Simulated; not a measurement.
# Ca2Cr2O8, PBE: a self-consistent calculation at fixed positions

Program: an electronic-structure code (development build), plane waves with its own PAW datasets. The cell matches entry 1010939 of the Crystallography Open Database, at 1.043 times its volume per atom.

## Input

Lengths are in Å, energies in eV and positions fractional. Keys for the starting density, mixing and convergence are left out.

```yaml
crystal:
  lattice:
    - [-3.67611573, 3.67611573, 3.21469982]
    - [3.67611573, -3.67611573, 3.21469982]
    - [3.67611573, 3.67611573, -3.21469982]
  atoms:
    - { symbol: Ca, position: [0.0, 0.0, 0.0] }
    - { symbol: Ca, position: [0.75, 0.25, 0.5] }
    - { symbol: Cr, position: [0.5, 0.5, 0.0] }
    - { symbol: Cr, position: [0.25, 0.75, 0.5] }
    - { symbol: O, position: [0.51, 0.34, 0.17] }
    - { symbol: O, position: [0.09, 0.42, 0.33] }
    - { symbol: O, position: [0.17, 0.34, 0.83] }
    - { symbol: O, position: [0.09, 0.76, 0.67] }
    - { symbol: O, position: [0.24, 0.91, 0.33] }
    - { symbol: O, position: [0.66, 0.49, 0.83] }
    - { symbol: O, position: [0.58, 0.91, 0.67] }
    - { symbol: O, position: [0.66, 0.83, 0.17] }
kpoints:
  mp_grid: { grid: [4, 4, 4], shift: [0.5, 0.5, 0.5] }
magnetization:
  spin_polarized: true
scf:
  occupations: { method: fermi_dirac }
hamiltonian:
  pseudopotentials: { kind: paw }
  xc: pbe
basis:
  ecutwfc: 420
```

## Result

- Free energy: -14937.3808 eV per cell, -1244.7817 eV per atom (its zero depends on the PAW datasets)
- Energy extrapolated to zero smearing: -14937.3808 eV per cell
- Valence electrons: 96
- k-points at the start of the run: 11
- Spin: collinear, with every site's spin moment under 0.01 μB

Electrons near each atom are the smooth valence density's integral over a sphere (radii in Å: Ca 1.40, Cr 1.40, O 0.95). The spheres may overlap, only waves up to 11 Å⁻¹ are summed, and the values aren't ionic charges.

| Atom | Electrons |
|---|---|
| Ca 1 | 8.39 |
| Ca 2 | 8.39 |
| Cr 3 | 17.33 |
| Cr 4 | 17.33 |
| O 5 | 5.74 |
| O 6 | 5.74 |
| O 7 | 5.74 |
| O 8 | 5.74 |
| O 9 | 5.74 |
| O 10 | 5.74 |
| O 11 | 5.74 |
| O 12 | 5.74 |

Long-wave Fourier components of the smooth valence density, as its integral over the cell times exp(-iG·r), in electrons:

| h k l | d, Å | Re | Im |
|---|---|---|---|
| 0 1 0 | 4.840 | -7.84 | 7.84 |
| 0 1 -1 | 4.840 | -7.84 | -7.84 |
| 1 0 0 | 4.840 | -7.84 | -7.84 |
| 1 0 -1 | 4.840 | -7.84 | 7.84 |
| 1 -1 -1 | 3.676 | 42.7 | 0.00 |
| 1 -1 1 | 3.676 | 42.7 | 0.00 |
| 0 1 1 | 2.927 | -10.8 | -10.8 |
| 1 -2 0 | 2.927 | -10.8 | 10.8 |
| 1 -2 1 | 2.927 | -10.8 | -10.8 |
| 2 -1 0 | 2.927 | -10.8 | 10.8 |
| 2 -1 -1 | 2.927 | -10.8 | -10.8 |
| 0 1 -2 | 2.927 | -10.8 | 10.8 |
| 1 0 1 | 2.927 | -10.8 | 10.8 |
| 1 0 -2 | 2.927 | -10.8 | -10.8 |

This state isn't known to be the ground state.
